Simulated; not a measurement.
# Ta4Se8Ga, PBE: a self-consistent calculation at fixed positions

Program: an electronic-structure code (development build), plane waves with its own PAW datasets. The cell matches entry 4124107 of the Crystallography Open Database, at 1.026 times its volume per atom.

## Input

Lengths are in Å, energies in eV and positions fractional. Keys for the starting density, mixing and convergence are left out.

```yaml
crystal:
  lattice:
    - [0.0, 5.143819, 5.143819]
    - [5.143819, 0.0, 5.143819]
    - [5.143819, 5.143819, 0.0]
  atoms:
    - { symbol: Ta, position: [0.603, 0.603, 0.603] }
    - { symbol: Ta, position: [0.191, 0.603, 0.603] }
    - { symbol: Ta, position: [0.603, 0.603, 0.191] }
    - { symbol: Ta, position: [0.603, 0.191, 0.603] }
    - { symbol: Se, position: [0.8655, 0.8655, 0.8655] }
    - { symbol: Se, position: [0.4035, 0.8655, 0.8655] }
    - { symbol: Se, position: [0.8655, 0.8655, 0.4035] }
    - { symbol: Se, position: [0.8655, 0.4035, 0.8655] }
    - { symbol: Se, position: [0.3621, 0.3621, 0.3621] }
    - { symbol: Se, position: [0.9137, 0.3621, 0.3621] }
    - { symbol: Se, position: [0.3621, 0.3621, 0.9137] }
    - { symbol: Se, position: [0.3621, 0.9137, 0.3621] }
    - { symbol: Ga, position: [0.0, 0.0, 0.0] }
kpoints:
  mp_grid: { grid: [3, 3, 3], shift: [0.0, 0.0, 0.0] }
magnetization:
  spin_polarized: false
scf:
  occupations: { method: fermi_dirac }
  lower_state_search: "off"
hamiltonian:
  pseudopotentials: { kind: paw }
  xc: pbe
basis:
  ecutwfc: 420
```

## Result

- Free energy: -87274.2552 eV per cell, -6713.4042 eV per atom (its zero depends on the PAW datasets)
- Energy extrapolated to zero smearing: -87274.1668 eV per cell
- Valence electrons: 193
- k-points at the start of the run: 4
- Spin: not polarised

Electrons near each atom are the smooth valence density's integral over a sphere (radii in Å: Ta 1.40, Se 1.40, Ga 1.40). The spheres may overlap, only waves up to 11 Å⁻¹ are summed, and the values aren't ionic charges.

| Atom | Electrons |
|---|---|
| Ta 1 | 11.30 |
| Ta 2 | 11.30 |
| Ta 3 | 11.30 |
| Ta 4 | 11.30 |
| Se 5 | 15.21 |
| Se 6 | 15.21 |
| Se 7 | 15.21 |
| Se 8 | 15.21 |
| Se 9 | 15.28 |
| Se 10 | 15.28 |
| Se 11 | 15.28 |
| Se 12 | 15.28 |
| Ga 13 | 12.26 |

Long-wave Fourier components of the smooth valence density, as its integral over the cell times exp(-iG·r), in electrons:

| h k l | d, Å | Re | Im |
|---|---|---|---|
| 0 0 1 | 5.940 | -9.01 | 7.92 |
| 0 1 0 | 5.940 | -9.01 | 7.92 |
| 1 0 0 | 5.940 | -9.01 | 7.92 |
| 1 1 1 | 5.940 | -9.01 | -7.92 |
| 0 1 1 | 5.144 | 6.74 | 0.00 |
| 1 0 1 | 5.144 | 6.74 | 0.00 |
| 1 1 0 | 5.144 | 6.74 | 0.00 |
| 0 1 -1 | 3.637 | 14.1 | 0.00 |
| 1 0 -1 | 3.637 | 14.1 | 0.00 |
| 1 1 2 | 3.637 | 14.1 | 0.00 |
| 1 2 1 | 3.637 | 14.1 | 0.00 |
| 1 -1 0 | 3.637 | 14.1 | 0.00 |
| 2 1 1 | 3.637 | 14.1 | 0.00 |
| 0 1 2 | 3.102 | 15.2 | 10.1 |

This state isn't known to be the ground state.
